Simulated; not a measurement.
# N2CeSr, PBE0: a self-consistent calculation at fixed positions

Program: an electronic-structure code (development build), plane waves with its own PAW datasets. The cell matches entry 1532026 of the Crystallography Open Database, at 0.999 times its volume per atom.

## Input

Lengths are in Å, energies in eV and positions fractional. Keys for the starting density, mixing and convergence are left out.

```yaml
crystal:
  lattice:
    - [1.80997, 3.13496, 0.0]
    - [-1.80997, 3.13496, 0.0]
    - [-1.80997, 1.044983, 5.982926]
  atoms:
    - { symbol: "N", position: [0.2361, 0.5278, 0.7083] }
    - { symbol: "N", position: [0.7639, 0.4722, 0.2917] }
    - { symbol: Ce, position: [0.5, 0.0, 0.5] }
    - { symbol: Sr, position: [0.0, 0.0, 0.0] }
kpoints:
  mp_grid: { grid: [4, 4, 2], shift: [0, 0, 0] }
magnetization:
  spin_polarized: false
scf:
  occupations: { method: fermi_dirac }
hamiltonian:
  pseudopotentials: { kind: paw }
  xc: pbe0
basis:
  ecutwfc: 420
```

## Result

The hybrid ran on the mesh above. Its free energy and density were then corrected to a 6×6×3 mesh, by adding the change that a PBE run showed between the two meshes.

- Free energy: -10896.7343 eV per cell, -2724.1836 eV per atom (its zero depends on the PAW datasets)
- Valence electrons: 32
- k-points at the start of the run: 14
- Spin: not polarised

Electrons near each atom are the smooth valence density's integral over a sphere (radii in Å: N 1.02, Ce 1.40, Sr 1.40). The spheres may overlap, only waves up to 11 Å⁻¹ are summed, and the values aren't ionic charges.

| Atom | Electrons |
|---|---|
| N 1 | 4.81 |
| N 2 | 4.81 |
| Ce 3 | 9.35 |
| Sr 4 | 8.13 |

Long-wave Fourier components of the smooth valence density, as its integral over the cell times exp(-iG·r), in electrons:

| h k l | d, Å | Re | Im |
|---|---|---|---|
| 0 0 1 | 5.983 | -3.70 | 0.00 |
| 1 0 0 | 3.088 | 0.82 | 0.00 |
| 1 1 0 | 3.088 | 0.82 | 0.00 |
| 0 1 1 | 3.088 | 0.82 | 0.00 |
| 0 0 2 | 2.991 | 2.92 | 0.00 |
| 1 1 1 | 2.960 | 2.05 | 0.00 |
| 0 1 0 | 2.960 | 2.05 | 0.00 |
| 1 0 -1 | 2.960 | 2.05 | 0.00 |
| 0 1 2 | 2.570 | 12.8 | 0.00 |
| 1 0 1 | 2.570 | 12.8 | 0.00 |
| 1 1 -1 | 2.570 | 12.8 | 0.00 |
| 1 0 -2 | 2.361 | 2.95 | 0.00 |
| 1 1 2 | 2.361 | 2.95 | 0.00 |
| 0 1 -1 | 2.361 | 2.95 | 0.00 |

This state isn't known to be the ground state.
